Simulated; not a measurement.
# Ga2NaP4K4, r2SCAN: a self-consistent calculation at fixed positions

Program: an electronic-structure code (development build), plane waves with its own PAW datasets. The cell is a crystal's, with a point defect. It was generated, and needn't be a real material.

## Input

Lengths are in Å, energies in eV and positions fractional. Keys for the starting density, mixing and convergence are left out.

```yaml
crystal:
  lattice:
    - [-0.113052, -0.048279, 6.240033]
    - [6.520758, 0.09696, -0.116796]
    - [3.423131, 7.150447, -3.23306]
  atoms:
    - { symbol: Ga, position: [0.745815, 0.504804, 0.997285] }
    - { symbol: Ga, position: [0.247404, 0.49996, 0.994221] }
    - { symbol: Na, position: [0.747326, 0.999455, 0.995794] }
    - { symbol: P, position: [0.598817, 0.603591, 0.190657] }
    - { symbol: P, position: [0.408, 0.387599, 0.818939] }
    - { symbol: P, position: [0.912242, 0.789507, 0.81786] }
    - { symbol: P, position: [0.091394, 0.202643, 0.183892] }
    - { symbol: K, position: [0.823455, 0.422863, 0.645691] }
    - { symbol: K, position: [0.178184, 0.576302, 0.349528] }
    - { symbol: K, position: [0.676008, 0.063315, 0.347123] }
    - { symbol: K, position: [0.326787, 0.932804, 0.652366] }
kpoints:
  mp_grid: { grid: [3, 3, 3], shift: [0.0, 0.0, 0.5] }
magnetization:
  spin_polarized: false
scf:
  occupations: { method: fermi_dirac, width: 0.1193 }
  lower_state_search: "off"
hamiltonian:
  pseudopotentials: { kind: paw }
  xc: r2scan
basis:
  ecutwfc: 500
```

## Result

- Free energy: -18281.1782 eV per cell, -1661.9253 eV per atom (its zero depends on the PAW datasets)
- Energy extrapolated to zero smearing: -18281.0554 eV per cell
- Valence electrons: 91
- k-points at the start of the run: 14
- Spin: not polarised

Electrons near each atom are the smooth valence density's integral over a sphere (radii in Å: Ga 1.40, Na 1.40, P 1.39, K 1.40). The spheres may overlap, only waves up to 11 Å⁻¹ are summed, and the values aren't ionic charges.

| Atom | Electrons |
|---|---|
| Ga 1 | 12.25 |
| Ga 2 | 12.21 |
| Na 3 | 8.39 |
| P 4 | 4.45 |
| P 5 | 4.47 |
| P 6 | 4.50 |
| P 7 | 4.46 |
| K 8 | 7.84 |
| K 9 | 7.84 |
| K 10 | 7.85 |
| K 11 | 7.85 |

Long-wave Fourier components of the smooth valence density, as its integral over the cell times exp(-iG·r), in electrons:

| h k l | d, Å | Re | Im |
|---|---|---|---|
| 0 0 1 | 7.075 | 21.0 | 0.54 |
| 0 1 1 | 5.986 | -18.4 | -0.11 |
| 0 1 0 | 5.853 | -18.6 | 0.38 |
| 1 0 -1 | 5.738 | -0.50 | 7.83 |
| 1 0 0 | 5.676 | -0.30 | 8.07 |
| 1 -1 -1 | 4.588 | -0.06 | 7.61 |
| 1 1 0 | 4.427 | -0.84 | 7.48 |
| 1 -1 -2 | 3.906 | 11.2 | 6.71 |
| 0 1 2 | 3.875 | -13.8 | -0.70 |
| 1 -1 0 | 3.795 | -8.97 | 7.05 |
| 1 0 -2 | 3.789 | -0.20 | 7.54 |
| 1 1 1 | 3.769 | 9.16 | 7.37 |
| 0 1 -1 | 3.768 | -12.5 | 0.54 |
| 1 1 -1 | 3.737 | -9.42 | 7.56 |

This state isn't known to be the ground state.
